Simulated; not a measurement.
# Te6Si2, a composed functional: a self-consistent calculation at fixed positions

Program: an electronic-structure code (development build), plane waves with its own PAW datasets. The cell is a known structure type with other elements put in, at an estimated volume. It was generated, and needn't be a real material.

## Input

Lengths are in Å, energies in eV and positions fractional. Keys for the starting density, mixing and convergence are left out.

```yaml
crystal:
  lattice:
    - [3.39106, 5.848092, 0.0]
    - [3.39106, -5.848092, 0.0]
    - [2.434107, 0.0, -7.279856]
  atoms:
    - { symbol: Te, position: [0.7416, 0.7416, 0.7428] }
    - { symbol: Te, position: [0.2584, 0.2584, 0.2572] }
    - { symbol: Te, position: [0.42083, 0.10837, 0.7701] }
    - { symbol: Te, position: [0.89163, 0.57917, 0.2299] }
    - { symbol: Te, position: [0.57917, 0.89163, 0.2299] }
    - { symbol: Te, position: [0.10837, 0.42083, 0.7701] }
    - { symbol: Si, position: [0.4523, 0.4523, 0.6622] }
    - { symbol: Si, position: [0.5477, 0.5477, 0.3378] }
kpoints:
  mp_grid: { grid: [2, 2, 2], shift: [0, 0, 0] }
magnetization:
  spin_polarized: false
scf:
  occupations: { method: fermi_dirac }
hamiltonian:
  pseudopotentials: { kind: paw }
  xc:
    exchange: pbe
    correlation: pbe
    exx: { coeff: 0.34, omega: 0.32 }
basis:
  ecutwfc: 420
```

## Result

The hybrid ran on the mesh above. Its free energy and density were then corrected to a 3×3×3 mesh, by adding the change that a PBE run showed between the two meshes.

- Free energy: -43181.9197 eV per cell, -5397.7400 eV per atom (its zero depends on the PAW datasets)
- Valence electrons: 104
- k-points at the start of the run: 6
- Spin: not polarised

Electrons near each atom are the smooth valence density's integral over a sphere (radii in Å: Te 1.40, Si 1.40). The spheres may overlap, only waves up to 11 Å⁻¹ are summed, and the values aren't ionic charges.

| Atom | Electrons |
|---|---|
| Te 1 | 14.12 |
| Te 2 | 14.12 |
| Te 3 | 14.14 |
| Te 4 | 14.14 |
| Te 5 | 14.14 |
| Te 6 | 14.14 |
| Si 7 | 4.31 |
| Si 8 | 4.31 |

Long-wave Fourier components of the smooth valence density, as its integral over the cell times exp(-iG·r), in electrons:

| h k l | d, Å | Re | Im |
|---|---|---|---|
| 0 0 1 | 7.280 | 2.58 | 0.00 |
| 1 -1 0 | 5.848 | 12.0 | 0.00 |
| 0 1 0 | 5.636 | -9.42 | 0.00 |
| 1 0 0 | 5.636 | -9.42 | 0.00 |
| 1 0 1 | 5.212 | 6.22 | 0.00 |
| 0 1 1 | 5.212 | 6.22 | 0.00 |
| 1 -1 1 | 4.559 | -5.77 | 0.00 |
| 1 -1 -1 | 4.559 | -5.77 | 0.00 |
| 0 1 -1 | 3.956 | -1.70 | 0.00 |
| 1 0 -1 | 3.956 | -1.70 | 0.00 |
| 0 0 2 | 3.640 | -64.8 | 0.00 |
| 1 0 2 | 3.538 | 11.6 | 0.00 |
| 0 1 2 | 3.538 | 11.6 | 0.00 |
| 1 1 1 | 3.362 | -12.1 | 0.00 |

This state isn't known to be the ground state.
